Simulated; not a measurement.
# Tl6Cs2O2, PBE: a self-consistent calculation at fixed positions

Program: an electronic-structure code (development build), plane waves with its own PAW datasets. The cell is a known structure type with other elements put in, then strained and with its atoms displaced. It was generated, and needn't be a real material.

## Input

Lengths are in Å, energies in eV and positions fractional. Keys for the starting density, mixing and convergence are left out.

```yaml
crystal:
  lattice:
    - [3.557101, 6.036174, 0.159538]
    - [-3.515835, 6.012349, 0.065838]
    - [0.083384, 0.115795, 6.574256]
  atoms:
    - { symbol: Tl, position: [0.160241, 0.161379, 0.254329] }
    - { symbol: Tl, position: [0.842625, 0.312509, 0.755695] }
    - { symbol: Tl, position: [0.679638, 0.164795, 0.244575] }
    - { symbol: Tl, position: [0.831509, 0.846575, 0.755539] }
    - { symbol: Tl, position: [0.16025, 0.67161, 0.242138] }
    - { symbol: Tl, position: [0.322628, 0.840787, 0.752612] }
    - { symbol: Cs, position: [0.673269, 0.66761, 0.249871] }
    - { symbol: Cs, position: [0.331098, 0.332452, 0.757633] }
    - { symbol: O, position: [0.002837, 0.999688, 0.997124] }
    - { symbol: O, position: [0.001656, 0.993929, 0.493385] }
kpoints:
  mp_grid: { grid: [3, 3, 3], shift: [0.0, 0.0, 0.5] }
magnetization:
  spin_polarized: false
scf:
  occupations: { method: fermi_dirac }
  lower_state_search: "off"
hamiltonian:
  pseudopotentials: { kind: paw }
  xc: pbe
basis:
  ecutwfc: 420
```

## Result

- Free energy: -81138.2386 eV per cell, -8113.8239 eV per atom (its zero depends on the PAW datasets)
- Energy extrapolated to zero smearing: -81138.1654 eV per cell
- Valence electrons: 108
- k-points at the start of the run: 14
- Spin: not polarised

Electrons near each atom are the smooth valence density's integral over a sphere (radii in Å: Tl 1.40, Cs 1.40, O 0.95). The spheres may overlap, only waves up to 11 Å⁻¹ are summed, and the values aren't ionic charges.

| Atom | Electrons |
|---|---|
| Tl 1 | 11.25 |
| Tl 2 | 11.25 |
| Tl 3 | 11.25 |
| Tl 4 | 11.25 |
| Tl 5 | 11.24 |
| Tl 6 | 11.24 |
| Cs 7 | 6.72 |
| Cs 8 | 6.72 |
| O 9 | 5.49 |
| O 10 | 5.48 |

Long-wave Fourier components of the smooth valence density, as its integral over the cell times exp(-iG·r), in electrons:

| h k l | d, Å | Re | Im |
|---|---|---|---|
| 0 0 1 | 6.569 | 1.93 | -0.13 |
| 1 0 0 | 6.114 | 18.5 | 0.18 |
| 0 1 0 | 6.081 | 18.8 | -0.74 |
| 1 1 0 | 6.021 | 18.0 | 0.33 |
| 1 0 1 | 4.569 | -5.97 | -0.37 |
| 1 1 1 | 4.521 | 6.80 | 1.05 |
| 0 1 -1 | 4.471 | 5.74 | -1.37 |
| 0 1 1 | 4.454 | -6.11 | 1.44 |
| 1 0 -1 | 4.388 | 6.20 | 0.93 |
| 1 1 -1 | 4.361 | -5.77 | 0.52 |
| 1 -1 0 | 3.535 | 1.68 | 1.15 |
| 2 1 0 | 3.500 | 1.61 | 0.30 |
| 1 2 0 | 3.482 | 1.72 | -1.57 |
| 0 0 2 | 3.285 | -42.8 | 1.33 |

This state isn't known to be the ground state.
